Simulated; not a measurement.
# Pd2La2Te4, PBE: a self-consistent calculation at fixed positions

Program: an electronic-structure code (development build), plane waves with its own PAW datasets. The cell is a known structure type with other elements put in, then strained and with its atoms displaced. It was generated, and needn't be a real material.

## Input

Lengths are in Å, energies in eV and positions fractional. Keys for the starting density, mixing and convergence are left out.

```yaml
crystal:
  lattice:
    - [4.675216, 0.004077, -0.00195]
    - [2.332943, -5.309594, -0.017383]
    - [0.003458, -0.025438, -8.243757]
  atoms:
    - { symbol: Pd, position: [0.789351, 0.422021, 0.741267] }
    - { symbol: Pd, position: [0.20717, 0.590832, 0.254933] }
    - { symbol: La, position: [0.067625, 0.871764, 0.74245] }
    - { symbol: La, position: [0.940958, 0.128006, 0.244144] }
    - { symbol: Te, position: [0.33763, 0.304062, 0.95842] }
    - { symbol: Te, position: [0.642018, 0.698407, 0.451139] }
    - { symbol: Te, position: [0.637212, 0.703633, 0.051768] }
    - { symbol: Te, position: [0.346055, 0.300146, 0.543153] }
kpoints:
  mp_grid: { grid: [4, 4, 3], shift: [0.0, 0.0, 0.0] }
magnetization:
  spin_polarized: false
scf:
  occupations: { method: fermi_dirac, width: 0.062 }
  lower_state_search: "off"
hamiltonian:
  pseudopotentials: { kind: paw }
  xc: pbe
basis:
  ecutwfc: 420
```

## Result

- Free energy: -54371.4219 eV per cell, -6796.4277 eV per atom (its zero depends on the PAW datasets)
- Energy extrapolated to zero smearing: -54371.3911 eV per cell
- Valence electrons: 122
- k-points at the start of the run: 26
- Spin: not polarised

Electrons near each atom are the smooth valence density's integral over a sphere (radii in Å: Pd 1.40, La 1.40, Te 1.40). The spheres may overlap, only waves up to 11 Å⁻¹ are summed, and the values aren't ionic charges.

| Atom | Electrons |
|---|---|
| Pd 1 | 17.28 |
| Pd 2 | 17.32 |
| La 3 | 8.17 |
| La 4 | 8.20 |
| Te 5 | 14.11 |
| Te 6 | 14.14 |
| Te 7 | 14.11 |
| Te 8 | 14.13 |

Long-wave Fourier components of the smooth valence density, as its integral over the cell times exp(-iG·r), in electrons:

| h k l | d, Å | Re | Im |
|---|---|---|---|
| 0 0 1 | 8.244 | -1.59 | -1.43 |
| 0 1 0 | 5.312 | -32.8 | 1.23 |
| 0 1 1 | 4.478 | 19.8 | -0.54 |
| 0 1 -1 | 4.452 | -17.5 | 0.23 |
| 1 0 0 | 4.282 | -9.42 | -1.90 |
| 1 1 0 | 4.276 | -8.43 | -1.90 |
| 0 0 2 | 4.122 | -1.21 | -2.28 |
| 1 0 -1 | 3.803 | 11.6 | -1.53 |
| 1 1 1 | 3.801 | 10.6 | -0.52 |
| 1 0 1 | 3.797 | -11.8 | 0.08 |
| 1 1 -1 | 3.791 | -11.9 | 0.59 |
| 0 1 2 | 3.266 | 3.77 | -2.00 |
| 0 1 -2 | 3.247 | 5.50 | -1.69 |
| 1 1 2 | 2.973 | -33.4 | -0.26 |

This state isn't known to be the ground state.
